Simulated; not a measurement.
# H4Cl4, B3LYP5: a self-consistent calculation at fixed positions

Program: an electronic-structure code (development build), plane waves with its own PAW datasets. The cell is strained, with displaced atoms. It was generated, and needn't be a real material.

## Input

Lengths are in Å, energies in eV and positions fractional. Keys for the starting density, mixing and convergence are left out.

```yaml
crystal:
  lattice:
    - [-2.733703, 2.623033, 5.413093]
    - [2.70772, -2.796522, 5.486847]
    - [2.84263, 2.831696, -0.049868]
  atoms:
    - { symbol: H, position: [0.998007, 0.992438, 0.971207] }
    - { symbol: H, position: [0.989353, 0.505561, 0.50421] }
    - { symbol: H, position: [0.496828, 0.986701, 0.485338] }
    - { symbol: H, position: [0.499587, 0.486509, 0.029142] }
    - { symbol: Cl, position: [0.249183, 0.251891, 0.010068] }
    - { symbol: Cl, position: [0.243669, 0.752441, 0.48705] }
    - { symbol: Cl, position: [0.753359, 0.24794, 0.473363] }
    - { symbol: Cl, position: [0.739455, 0.762515, 0.003338] }
kpoints:
  mp_grid: { grid: [2, 2, 3], shift: [0, 0, 0] }
magnetization:
  spin_polarized: false
scf:
  occupations: { method: cold, width: 0.0215 }
hamiltonian:
  pseudopotentials: { kind: paw }
  xc: b3lyp5
total_charge: 2
basis:
  ecutwfc: 420
```

## Result

The hybrid ran on the mesh above. Its free energy and density were then corrected to a 3×3×5 mesh, by adding the change that a BLYP run showed between the two meshes.

- Free energy: -4380.5025 eV per cell, -547.5628 eV per atom (its zero depends on the PAW datasets)
- Valence electrons: 30
- k-points at the start of the run: 8
- Spin: not polarised

Electrons near each atom are the smooth valence density's integral over a sphere (radii in Å: H 0.66, Cl 1.28). The spheres may overlap, only waves up to 11 Å⁻¹ are summed, and the values aren't ionic charges.

| Atom | Electrons |
|---|---|
| H 1 | 0.22 |
| H 2 | 0.21 |
| H 3 | 0.22 |
| H 4 | 0.22 |
| Cl 5 | 5.72 |
| Cl 6 | 5.73 |
| Cl 7 | 5.72 |
| Cl 8 | 5.73 |

Long-wave Fourier components of the smooth valence density, as its integral over the cell times exp(-iG·r), in electrons:

| h k l | d, Å | Re | Im |
|---|---|---|---|
| 0 1 0 | 6.334 | 0.56 | 0.05 |
| 1 0 0 | 6.221 | -0.01 | 0.04 |
| 1 1 0 | 5.448 | 0.00 | 0.21 |
| 0 0 1 | 4.011 | 0.06 | -1.59 |
| 1 -1 0 | 3.839 | -0.04 | 0.55 |
| 0 1 -1 | 3.406 | 0.67 | -0.20 |
| 1 0 -1 | 3.399 | -0.64 | -0.14 |
| 0 1 1 | 3.372 | -0.36 | -0.03 |
| 1 0 1 | 3.344 | -0.29 | 0.19 |
| 1 2 0 | 3.308 | -0.29 | -0.11 |
| 1 1 -1 | 3.270 | -13.5 | 0.74 |
| 2 1 0 | 3.259 | 0.57 | 0.00 |
| 1 1 1 | 3.192 | -13.1 | -0.44 |
| 0 2 0 | 3.167 | -13.0 | 0.86 |

This state isn't known to be the ground state.
